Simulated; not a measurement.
# Sr2C6NH3, LDA: a self-consistent calculation at fixed positions

Program: an electronic-structure code (development build), plane waves with its own PAW datasets. The cell is a known structure type with other elements put in, at an estimated volume. It was generated, and needn't be a real material.

## Input

Lengths are in Å, energies in eV and positions fractional. Keys for the starting density, mixing and convergence are left out.

```yaml
crystal:
  lattice:
    - [3.306484, 5.726997, 0.0]
    - [-3.306484, 5.726997, 0.0]
    - [0.0, 0.0, 3.563494]
  atoms:
    - { symbol: Sr, position: [0.6667, 0.6666, 0.0] }
    - { symbol: Sr, position: [0.3333, 0.3334, 0.0] }
    - { symbol: C, position: [0.0, 0.19, 0.0] }
    - { symbol: C, position: [0.19, 0.81, 0.0] }
    - { symbol: C, position: [0.81, 0.0, 0.0] }
    - { symbol: "N", position: [0.0, 0.0, 0.0] }
    - { symbol: C, position: [0.4532, 0.0, 0.5] }
    - { symbol: C, position: [0.0, 0.5468, 0.5] }
    - { symbol: C, position: [0.5468, 0.4532, 0.5] }
    - { symbol: H, position: [0.306194, 0.000237, 0.5] }
    - { symbol: H, position: [0.000237, 0.693569, 0.5] }
    - { symbol: H, position: [0.693569, 0.306194, 0.5] }
kpoints:
  mp_grid: { grid: [3, 3, 5], shift: [0.0, 0.0, 0.0] }
magnetization:
  spin_polarized: false
scf:
  occupations: { method: fermi_dirac }
  lower_state_search: "off"
hamiltonian:
  pseudopotentials: { kind: paw }
  xc: lda
basis:
  ecutwfc: 420
```

## Result

- Free energy: -8743.9006 eV per cell, -728.6584 eV per atom (its zero depends on the PAW datasets)
- Energy extrapolated to zero smearing: -8743.7233 eV per cell
- Valence electrons: 52
- k-points at the start of the run: 15
- Spin: not polarised

Electrons near each atom are the smooth valence density's integral over a sphere (radii in Å: Sr 1.40, C 1.06, N 1.02, H 0.66). The spheres may overlap, only waves up to 11 Å⁻¹ are summed, and the values aren't ionic charges.

| Atom | Electrons |
|---|---|
| Sr 1 | 8.24 |
| Sr 2 | 8.25 |
| C 3 | 4.13 |
| C 4 | 4.13 |
| C 5 | 4.13 |
| N 6 | 6.35 |
| C 7 | 3.73 |
| C 8 | 3.73 |
| C 9 | 3.73 |
| H 10 | 1.03 |
| H 11 | 1.03 |
| H 12 | 1.03 |

Long-wave Fourier components of the smooth valence density, as its integral over the cell times exp(-iG·r), in electrons:

| h k l | d, Å | Re | Im |
|---|---|---|---|
| 0 1 0 | 5.727 | -0.58 | 0.00 |
| 1 0 0 | 5.727 | -0.57 | 0.00 |
| 1 1 0 | 5.727 | -0.57 | 0.00 |
| 0 0 1 | 3.563 | 12.5 | 0.00 |
| 1 -1 0 | 3.307 | 9.82 | -1.41 |
| 1 2 0 | 3.307 | 9.82 | -1.41 |
| 2 1 0 | 3.307 | 9.82 | 1.41 |
| 0 1 1 | 3.026 | 4.45 | 0.00 |
| 0 1 -1 | 3.026 | 4.45 | 0.00 |
| 1 0 1 | 3.026 | 4.45 | 0.00 |
| 1 0 -1 | 3.026 | 4.45 | 0.00 |
| 1 1 1 | 3.026 | 4.45 | 0.00 |
| 1 1 -1 | 3.026 | 4.45 | 0.00 |
| 0 2 0 | 2.864 | 3.13 | 0.00 |

This state isn't known to be the ground state.
